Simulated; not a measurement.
# MgSnIr2, PBE: a self-consistent calculation at fixed positions

Program: an electronic-structure code (development build), plane waves with its own PAW datasets. The cell is a known structure type with other elements put in, then strained and with its atoms displaced. It was generated, and needn't be a real material.

## Input

Lengths are in Å, energies in eV and positions fractional. Keys for the starting density, mixing and convergence are left out.

```yaml
crystal:
  lattice:
    - [0.035948, 3.12324, 3.247099]
    - [3.256802, -0.011298, 3.294345]
    - [3.204791, 3.118474, 0.040713]
  atoms:
    - { symbol: Mg, position: [0.503403, 0.517092, 0.551036] }
    - { symbol: Sn, position: [0.986931, 0.968848, 0.01401] }
    - { symbol: Ir, position: [0.254403, 0.183815, 0.312716] }
    - { symbol: Ir, position: [0.710723, 0.766992, 0.726138] }
kpoints:
  mp_grid: { grid: [5, 5, 5], shift: [0.0, 0.0, 0.5] }
magnetization:
  spin_polarized: false
scf:
  occupations: { method: fermi_dirac }
  lower_state_search: "off"
hamiltonian:
  pseudopotentials: { kind: paw }
  xc: pbe
basis:
  ecutwfc: 420
```

## Result

- Free energy: -31818.6753 eV per cell, -7954.6688 eV per atom (its zero depends on the PAW datasets)
- Energy extrapolated to zero smearing: -31818.6461 eV per cell
- Valence electrons: 58
- k-points at the start of the run: 63
- Spin: not polarised

Electrons near each atom are the smooth valence density's integral over a sphere (radii in Å: Mg 1.40, Sn 1.40, Ir 1.40). The spheres may overlap, only waves up to 11 Å⁻¹ are summed, and the values aren't ionic charges.

| Atom | Electrons |
|---|---|
| Mg 1 | 9.54 |
| Sn 2 | 12.56 |
| Ir 3 | 16.06 |
| Ir 4 | 16.07 |

Long-wave Fourier components of the smooth valence density, as its integral over the cell times exp(-iG·r), in electrons:

| h k l | d, Å | Re | Im |
|---|---|---|---|
| 0 1 0 | 3.731 | 7.77 | 3.68 |
| 1 1 1 | 3.713 | 5.88 | 5.71 |
| 1 0 0 | 3.660 | -1.56 | 0.59 |
| 0 0 1 | 3.653 | -4.28 | 2.40 |
| 1 1 0 | 3.249 | -4.92 | -4.20 |
| 0 1 1 | 3.212 | -6.05 | -2.86 |
| 1 0 1 | 3.127 | -3.78 | -2.27 |
| 1 2 1 | 2.316 | 24.8 | 3.27 |
| 0 1 -1 | 2.255 | 23.3 | 6.26 |
| 1 0 -1 | 2.254 | 25.2 | 6.00 |
| 2 1 1 | 2.251 | 24.2 | 2.16 |
| 1 -1 0 | 2.246 | 24.8 | -0.73 |
| 1 1 2 | 2.235 | 22.9 | -3.40 |
| 1 2 0 | 1.967 | -4.73 | 1.98 |

This state isn't known to be the ground state.
